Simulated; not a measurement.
# In2Sm2O4, r2SCAN: a self-consistent calculation at fixed positions

Program: an electronic-structure code (development build), plane waves with its own PAW datasets. The cell is a known structure type with other elements put in, then strained and with its atoms displaced. It was generated, and needn't be a real material.

## Input

Lengths are in Å, energies in eV and positions fractional. Keys for the starting density, mixing and convergence are left out.

```yaml
crystal:
  lattice:
    - [-0.119223, 4.860054, 0.049454]
    - [4.824806, -0.119223, -0.24282]
    - [2.612029, 2.317618, -5.393106]
  atoms:
    - { symbol: In, position: [0.042432, 0.986515, 0.998654] }
    - { symbol: In, position: [0.766973, 0.314195, 0.510926] }
    - { symbol: Sm, position: [0.513297, 0.474567, 0.981422], spin: 2.5 }
    - { symbol: Sm, position: [0.253449, 0.763581, 0.516619], spin: 2.5 }
    - { symbol: O, position: [0.283254, 0.265427, 0.461082] }
    - { symbol: O, position: [0.013826, 0.523777, 0.972027] }
    - { symbol: O, position: [0.469676, 0.976058, 0.066492] }
    - { symbol: O, position: [0.723632, 0.764495, 0.472024] }
kpoints:
  mp_grid: { grid: [4, 4, 4], shift: [0.5, 0.5, 0.0] }
magnetization:
  spin_polarized: true
scf:
  occupations: { method: fermi_dirac, width: 0.066 }
hamiltonian:
  pseudopotentials: { kind: paw }
  xc: r2scan
basis:
  ecutwfc: 500
```

## Result

- Free energy: -30019.8142 eV per cell, -3752.4768 eV per atom (its zero depends on the PAW datasets)
- Energy extrapolated to zero smearing: -30019.7673 eV per cell
- Valence electrons: 82
- k-points at the start of the run: 32
- Spin: collinear
- Total spin moment of the cell: about 10.8 μB

Electrons near each atom are the smooth valence density's integral over a sphere (radii in Å: In 1.40, Sm 1.40, O 0.95). The spheres may overlap, only waves up to 11 Å⁻¹ are summed, and the values aren't ionic charges. The spin moments are the program's own, from other spheres that don't overlap.

| Atom | Electrons | Spin moment, μB |
|---|---|---|
| In 1 | 11.43 | -0.01 |
| In 2 | 11.51 | -0.01 |
| Sm 3 | 13.82 | 5.24 |
| Sm 4 | 13.87 | 5.14 |
| O 5 | 5.64 | -0.07 |
| O 6 | 5.66 | -0.04 |
| O 7 | 5.69 | -0.06 |
| O 8 | 5.70 | -0.04 |

Long-wave Fourier components of the smooth valence density, as its integral over the cell times exp(-iG·r), in electrons:

| h k l | d, Å | Re | Im |
|---|---|---|---|
| 0 0 1 | 5.276 | -0.34 | 0.05 |
| 0 1 1 | 4.543 | 0.31 | -6.61 |
| 1 0 0 | 4.439 | -3.30 | -4.93 |
| 1 0 1 | 4.383 | -0.70 | 1.08 |
| 0 1 0 | 4.218 | -4.37 | 2.95 |
| 1 -1 0 | 3.499 | -0.59 | -8.12 |
| 1 1 1 | 3.336 | 1.08 | 8.48 |
| 1 -1 -1 | 3.035 | 13.8 | -1.89 |
| 0 1 2 | 2.981 | -2.29 | -4.28 |
| 1 1 2 | 2.895 | 12.4 | -6.68 |
| 1 0 -1 | 2.871 | 0.39 | -3.42 |
| 1 0 2 | 2.826 | -1.52 | -0.69 |
| 1 -1 1 | 2.810 | 13.5 | -4.00 |
| 1 1 0 | 2.750 | 12.4 | -4.34 |

This state isn't known to be the ground state. An open f shell has many self-consistent states, and a run often ends in a higher one.
